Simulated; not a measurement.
# Si2Co2Pr, PBE: a self-consistent calculation at fixed positions

Program: an electronic-structure code (development build), plane waves with its own PAW datasets. The cell is a known structure type with other elements put in, then strained and with its atoms displaced. It was generated, and needn't be a real material.

## Input

Lengths are in Å, energies in eV and positions fractional. Keys for the starting density, mixing and convergence are left out.

```yaml
crystal:
  lattice:
    - [0.032314, 4.091793, 0.042802]
    - [4.118461, 0.032314, 0.029384]
    - [2.040528, 2.011277, -4.697852]
  atoms:
    - { symbol: Si, position: [0.359466, 0.362049, 0.254771] }
    - { symbol: Si, position: [0.628176, 0.609763, 0.754525] }
    - { symbol: Co, position: [0.750105, 0.247873, 0.496117] }
    - { symbol: Co, position: [0.245815, 0.739882, 0.50948] }
    - { symbol: Pr, position: [0.009207, 0.988997, 0.996885] }
kpoints:
  mp_grid: { grid: [5, 5, 4], shift: [0.0, 0.0, 0.5] }
magnetization:
  spin_polarized: false
scf:
  occupations: { method: fermi_dirac }
  lower_state_search: "off"
hamiltonian:
  pseudopotentials: { kind: paw }
  xc: pbe
basis:
  ecutwfc: 420
```

## Result

- Free energy: -18461.6237 eV per cell, -3692.3247 eV per atom (its zero depends on the PAW datasets)
- Energy extrapolated to zero smearing: -18461.3950 eV per cell
- Valence electrons: 55
- k-points at the start of the run: 50
- Spin: not polarised

Electrons near each atom are the smooth valence density's integral over a sphere (radii in Å: Si 1.40, Co 1.39, Pr 1.40). The spheres may overlap, only waves up to 11 Å⁻¹ are summed, and the values aren't ionic charges.

| Atom | Electrons |
|---|---|
| Si 1 | 3.66 |
| Si 2 | 3.66 |
| Co 3 | 16.85 |
| Co 4 | 16.85 |
| Pr 5 | 10.47 |

Long-wave Fourier components of the smooth valence density, as its integral over the cell times exp(-iG·r), in electrons:

| h k l | d, Å | Re | Im |
|---|---|---|---|
| 0 0 1 | 4.733 | -20.9 | 0.70 |
| 0 1 0 | 3.796 | 4.09 | 0.25 |
| 1 0 0 | 3.784 | 5.36 | -0.53 |
| 0 1 1 | 3.756 | 4.32 | 0.49 |
| 1 0 1 | 3.727 | 5.42 | -0.32 |
| 1 1 1 | 2.925 | -17.6 | -0.47 |
| 1 -1 0 | 2.880 | -17.7 | -0.12 |
| 1 0 -1 | 2.524 | 3.72 | -0.30 |
| 0 1 -1 | 2.522 | 6.46 | 0.39 |
| 1 1 0 | 2.517 | 26.7 | 1.20 |
| 0 1 2 | 2.487 | 6.09 | 0.47 |
| 1 0 2 | 2.473 | 3.06 | -0.05 |
| 1 -1 -1 | 2.466 | 26.2 | -0.75 |
| 1 1 2 | 2.461 | 26.3 | 0.55 |

This state isn't known to be the ground state.
